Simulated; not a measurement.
# CH3F, a composed functional: a self-consistent calculation at fixed positions

Program: an electronic-structure code (development build), plane waves with its own PAW datasets. The system is an isolated atom, molecule or cluster in a periodic box.

## Input

Lengths are in Å, energies in eV and positions fractional. Keys for the starting density, mixing and convergence are left out.

```yaml
crystal:
  lattice:
    - [10.992217, 0.0, 0.0]
    - [0.0, 11.256963, 0.0]
    - [0.0, 0.0, 10.835102]
  atoms:
    - { symbol: C, position: [0.489868876, 0.496078668, 0.503925875] }
    - { symbol: H, position: [0.57730637, 0.497164631, 0.540863369] }
    - { symbol: H, position: [0.475477536, 0.412752553, 0.45877492] }
    - { symbol: H, position: [0.42269363, 0.500697674, 0.571177075] }
    - { symbol: F, position: [0.469122221, 0.587247447, 0.428822925] }
kpoints:
  mp_grid: { grid: [1, 1, 1], shift: [0.0, 0.0, 0.0] }
magnetization:
  spin_polarized: false
scf:
  occupations: { method: fixed }
  lower_state_search: "off"
hamiltonian:
  pseudopotentials: { kind: paw }
  xc:
    exchange: { pbe: { weight: 1.0, kappa: 0.944, mu: 0.1812 } }
    correlation: lyp
basis:
  ecutwfc: 420
```

## Result

- Free energy: -1102.4370 eV per cell, -220.4874 eV per atom (its zero depends on the PAW datasets)
- Valence electrons: 14
- k-points at the start of the run: 1
- Spin: not polarised

Electrons near each atom are the smooth valence density's integral over a sphere (radii in Å: C 1.06, H 0.66, F 0.96). The spheres may overlap, only waves up to 11 Å⁻¹ are summed, and the values aren't ionic charges.

| Atom | Electrons |
|---|---|
| C 1 | 5.14 |
| H 2 | 0.95 |
| H 3 | 0.91 |
| H 4 | 0.96 |
| F 5 | 6.87 |

Long-wave Fourier components of the smooth valence density, as its integral over the cell times exp(-iG·r), in electrons:

| h k l | d, Å | Re | Im |
|---|---|---|---|
| 0 1 0 | 11.257 | -12.4 | 3.08 |
| 1 0 0 | 10.992 | -13.2 | -1.74 |
| 0 0 1 | 10.835 | -12.7 | -2.55 |
| 1 1 0 | 7.865 | 12.4 | -1.47 |
| 1 -1 0 | 7.865 | 11.1 | 4.44 |
| 0 1 1 | 7.806 | 12.8 | -0.65 |
| 0 1 -1 | 7.806 | 9.87 | -4.69 |
| 1 0 1 | 7.716 | 11.5 | 4.04 |
| 1 0 -1 | 7.716 | 12.5 | -0.97 |
| 1 1 1 | 6.365 | -12.2 | -1.02 |
| 1 1 -1 | 6.365 | -10.3 | 3.54 |
| 1 -1 1 | 6.365 | -8.31 | -5.59 |
| 1 -1 -1 | 6.365 | -12.0 | -2.14 |
| 0 2 0 | 5.628 | 8.43 | -4.90 |

This state isn't known to be the ground state.
